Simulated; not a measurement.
# Ta2Br2S2, r2SCAN with spin-orbit coupling: a self-consistent calculation at fixed positions

Program: an electronic-structure code (development build), plane waves with its own PAW datasets. The cell is a known structure type with other elements put in, at an estimated volume. It was generated, and needn't be a real material.

## Input

Lengths are in Å, energies in eV and positions fractional. Keys for the starting density, mixing and convergence are left out.

```yaml
crystal:
  lattice:
    - [5.954623, 0.0, 0.0]
    - [0.0, 4.081258, 0.0]
    - [-0.193454, 0.0, 8.332314]
  atoms:
    - { symbol: Ta, position: [0.049, 0.25, 0.202] }
    - { symbol: Ta, position: [0.951, 0.75, 0.798] }
    - { symbol: Br, position: [0.737, 0.25, 0.027] }
    - { symbol: Br, position: [0.263, 0.75, 0.973] }
    - { symbol: S, position: [0.351, 0.25, 0.364] }
    - { symbol: S, position: [0.649, 0.75, 0.636] }
kpoints:
  mp_grid: { grid: [3, 5, 2], shift: [0.0, 0.5, 0.5] }
magnetization:
  noncollinear: true
  spin_orbit: true
scf:
  occupations: { method: fermi_dirac }
hamiltonian:
  pseudopotentials: { kind: paw_fr }
  xc: r2scan
basis:
  ecutwfc: 500
```

## Result

- Free energy: -27226.7831 eV per cell, -4537.7972 eV per atom (its zero depends on the PAW datasets)
- Energy extrapolated to zero smearing: -27226.6655 eV per cell
- Valence electrons: 52
- k-points at the start of the run: 9
- Spin: spinor wavefunctions, with every site's spin moment under 0.01 μB

Electrons near each atom are the smooth valence density's integral over a sphere (radii in Å: Ta 1.40, Br 1.40, S 1.32). The spheres may overlap, only waves up to 11 Å⁻¹ are summed, and the values aren't ionic charges.

| Atom | Electrons |
|---|---|
| Ta 1 | 11.08 |
| Ta 2 | 11.08 |
| Br 3 | 6.24 |
| Br 4 | 6.24 |
| S 5 | 5.29 |
| S 6 | 5.29 |

Long-wave Fourier components of the smooth valence density, as its integral over the cell times exp(-iG·r), in electrons:

| h k l | d, Å | Re | Im |
|---|---|---|---|
| 0 0 1 | 8.332 | 11.8 | 0.00 |
| 1 0 0 | 5.953 | 13.2 | 0.00 |
| 1 0 -1 | 4.898 | 17.6 | 0.00 |
| 1 0 1 | 4.792 | -1.41 | 0.00 |
| 0 0 2 | 4.166 | -7.40 | 0.00 |
| 0 1 1 | 3.665 | -21.5 | 0.00 |
| 0 1 -1 | 3.665 | 21.5 | 0.00 |
| 1 0 -2 | 3.451 | -16.8 | 0.00 |
| 1 0 2 | 3.377 | -6.32 | 0.00 |
| 1 1 0 | 3.366 | -2.77 | 0.00 |
| 1 -1 0 | 3.366 | 2.77 | 0.00 |
| 1 1 -1 | 3.135 | 17.5 | 0.00 |
| 1 -1 -1 | 3.135 | -17.5 | 0.00 |
| 1 1 1 | 3.107 | -1.92 | 0.00 |

A later search on this cell and these settings reached a state 108 meV per atom lower, so the state above isn't the ground state.
